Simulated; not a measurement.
# ZnCu, PBE: a self-consistent calculation at fixed positions

Program: an electronic-structure code (development build), plane waves with its own PAW datasets. The cell is a crystal's, with a point defect. It was generated, and needn't be a real material.

## Input

Lengths are in Å, energies in eV and positions fractional. Keys for the starting density, mixing and convergence are left out.

```yaml
crystal:
  lattice:
    - [2.952811, -0.039438, 0.046724]
    - [-0.039438, 2.905912, -0.023647]
    - [0.046724, -0.023647, 2.921477]
  atoms:
    - { symbol: Zn, position: [0.068055, 0.006164, 0.00659] }
    - { symbol: Cu, position: [0.578841, 0.549381, 0.512178] }
kpoints:
  mp_grid: { grid: [6, 6, 6], shift: [0.5, 0.0, 0.5] }
magnetization:
  spin_polarized: false
scf:
  occupations: { method: fermi_dirac }
  lower_state_search: "off"
hamiltonian:
  pseudopotentials: { kind: paw }
  xc: pbe
basis:
  ecutwfc: 420
```

## Result

- Free energy: -9944.3212 eV per cell, -4972.1606 eV per atom (its zero depends on the PAW datasets)
- Energy extrapolated to zero smearing: -9944.3125 eV per cell
- Valence electrons: 31
- k-points at the start of the run: 108
- Spin: not polarised

Electrons near each atom are the smooth valence density's integral over a sphere (radii in Å: Zn 1.40, Cu 1.40). The spheres may overlap, only waves up to 11 Å⁻¹ are summed, and the values aren't ionic charges.

| Atom | Electrons |
|---|---|
| Zn 1 | 11.58 |
| Cu 2 | 18.75 |

Long-wave Fourier components of the smooth valence density, as its integral over the cell times exp(-iG·r), in electrons:

| h k l | d, Å | Re | Im |
|---|---|---|---|
| 1 0 0 | 2.951 | -5.11 | 3.41 |
| 0 0 1 | 2.920 | -6.04 | 0.76 |
| 0 1 0 | 2.905 | -5.38 | 4.08 |
| 1 0 1 | 2.109 | 15.8 | -9.38 |
| 1 -1 0 | 2.098 | 17.7 | -4.66 |
| 0 1 -1 | 2.076 | 17.9 | -2.69 |
| 1 0 -1 | 2.044 | 16.5 | -7.12 |
| 0 1 1 | 2.043 | 17.1 | -4.87 |
| 1 1 0 | 2.043 | 13.7 | -11.2 |
| 1 -1 1 | 1.732 | -4.59 | 0.25 |
| 1 1 1 | 1.683 | -1.43 | 4.88 |
| 1 -1 -1 | 1.677 | -4.55 | -0.80 |
| 1 1 -1 | 1.666 | -2.28 | 4.20 |
| 2 0 0 | 1.475 | 7.74 | -10.6 |

This state isn't known to be the ground state.
